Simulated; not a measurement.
# Rh4Lu2, a composed functional: a self-consistent calculation at fixed positions

Program: an electronic-structure code (development build), plane waves with its own PAW datasets. The cell is a known structure type with other elements put in, at an estimated volume. It was generated, and needn't be a real material.

## Input

Lengths are in Å, energies in eV and positions fractional. Keys for the starting density, mixing and convergence are left out.

```yaml
crystal:
  lattice:
    - [0.0, 3.703491, 3.703491]
    - [3.703491, 0.0, 3.703491]
    - [3.703491, 3.703491, 0.0]
  atoms:
    - { symbol: Rh, position: [0.625, 0.625, 0.625] }
    - { symbol: Rh, position: [0.125, 0.625, 0.625] }
    - { symbol: Rh, position: [0.625, 0.625, 0.125] }
    - { symbol: Rh, position: [0.625, 0.125, 0.625] }
    - { symbol: Lu, position: [0.0, 0.0, 0.0] }
    - { symbol: Lu, position: [0.25, 0.25, 0.25] }
kpoints:
  mp_grid: { grid: [3, 3, 3], shift: [0, 0, 0] }
magnetization:
  spin_polarized: false
scf:
  occupations: { method: fermi_dirac, width: 0.0413 }
hamiltonian:
  pseudopotentials: { kind: paw }
  xc:
    exchange: pbe
    correlation: pbe
    exx: { coeff: 0.259, omega: 0.173 }
basis:
  ecutwfc: 420
```

## Result

The hybrid ran on the mesh above. Its free energy and density were then corrected to a 4×4×4 mesh, by adding the change that a PBE run showed between the two meshes.

- Free energy: -55088.2530 eV per cell, -9181.3755 eV per atom (its zero depends on the PAW datasets)
- Valence electrons: 118
- k-points at the start of the run: 4
- Spin: not polarised

Electrons near each atom are the smooth valence density's integral over a sphere (radii in Å: Rh 1.40, Lu 1.40). The spheres may overlap, only waves up to 11 Å⁻¹ are summed, and the values aren't ionic charges.

| Atom | Electrons |
|---|---|
| Rh 1 | 16.52 |
| Rh 2 | 16.52 |
| Rh 3 | 16.52 |
| Rh 4 | 16.52 |
| Lu 5 | 22.90 |
| Lu 6 | 22.90 |

Long-wave Fourier components of the smooth valence density, as the integral over the cell of the density times exp(-iG·r), in electrons:

| h k l | d, Å | Re | Im |
|---|---|---|---|
| 1 1 1 | 4.276 | 1.22 | 1.22 |
| 0 0 1 | 4.276 | 1.22 | -1.22 |
| 0 1 0 | 4.276 | 1.22 | -1.22 |
| 1 0 0 | 4.276 | 1.22 | -1.22 |
| 0 1 -1 | 2.619 | 31.4 | 0.00 |
| 1 0 -1 | 2.619 | 31.4 | 0.00 |
| 1 1 2 | 2.619 | 31.4 | 0.00 |
| 1 2 1 | 2.619 | 31.4 | 0.00 |
| 1 -1 0 | 2.619 | 31.4 | 0.00 |
| 2 1 1 | 2.619 | 31.4 | 0.00 |
| 0 1 2 | 2.233 | 25.0 | 25.0 |
| 0 2 1 | 2.233 | 25.0 | 25.0 |
| 1 0 2 | 2.233 | 25.0 | 25.0 |
| 1 2 2 | 2.233 | 25.0 | -25.0 |

This state isn't known to be the ground state.
